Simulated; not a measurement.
# Si2Ba, r2SCAN: a self-consistent calculation at fixed positions

Program: an electronic-structure code (development build), plane waves with its own PAW datasets. The cell matches entry 1529990 of the Crystallography Open Database, at 1.013 times its volume per atom.

## Input

Lengths are in Å, energies in eV and positions fractional. Keys for the starting density, mixing and convergence are left out.

```yaml
crystal:
  lattice:
    - [2.20436, 3.818062, 0.0]
    - [-2.20436, 3.818062, 0.0]
    - [0.0, 0.0, 4.850597]
  atoms:
    - { symbol: Si, position: [0.3333, 0.3334, 0.5] }
    - { symbol: Si, position: [0.6666, 0.6667, 0.5] }
    - { symbol: Ba, position: [0.0, 0.0, 0.0] }
kpoints:
  mp_grid: { grid: [5, 5, 4], shift: [0.0, 0.0, 0.5] }
magnetization:
  spin_polarized: false
scf:
  occupations: { method: fermi_dirac }
  lower_state_search: "off"
hamiltonian:
  pseudopotentials: { kind: paw }
  xc: r2scan
basis:
  ecutwfc: 500
```

## Result

- Free energy: -7243.6836 eV per cell, -2414.5612 eV per atom (its zero depends on the PAW datasets)
- Energy extrapolated to zero smearing: -7243.6605 eV per cell
- Valence electrons: 18
- k-points at the start of the run: 18
- Spin: not polarised

Electrons near each atom are the smooth valence density's integral over a sphere (radii in Å: Si 1.40, Ba 1.40). The spheres may overlap, only waves up to 11 Å⁻¹ are summed, and the values aren't ionic charges.

| Atom | Electrons |
|---|---|
| Si 1 | 3.18 |
| Si 2 | 3.18 |
| Ba 3 | 7.39 |

Long-wave Fourier components of the smooth valence density, as the integral over the cell of the density times exp(-iG·r), in electrons:

| h k l | d, Å | Re | Im |
|---|---|---|---|
| 0 0 1 | 4.851 | 1.35 | 0.00 |
| 0 1 0 | 3.818 | 3.05 | 0.00 |
| 1 0 0 | 3.818 | 3.05 | 0.00 |
| 1 1 0 | 3.818 | 3.05 | 0.00 |
| 0 1 1 | 3.000 | 4.45 | 0.00 |
| 0 1 -1 | 3.000 | 4.45 | 0.00 |
| 1 0 1 | 3.000 | 4.45 | 0.00 |
| 1 0 -1 | 3.000 | 4.45 | 0.00 |
| 1 1 1 | 3.000 | 4.45 | 0.00 |
| 1 1 -1 | 3.000 | 4.45 | 0.00 |
| 0 0 2 | 2.425 | 2.64 | 0.00 |
| 1 -1 0 | 2.204 | 1.87 | 0.00 |
| 1 2 0 | 2.204 | 1.87 | 0.00 |
| 2 1 0 | 2.204 | 1.87 | 0.00 |

This state isn't known to be the ground state.
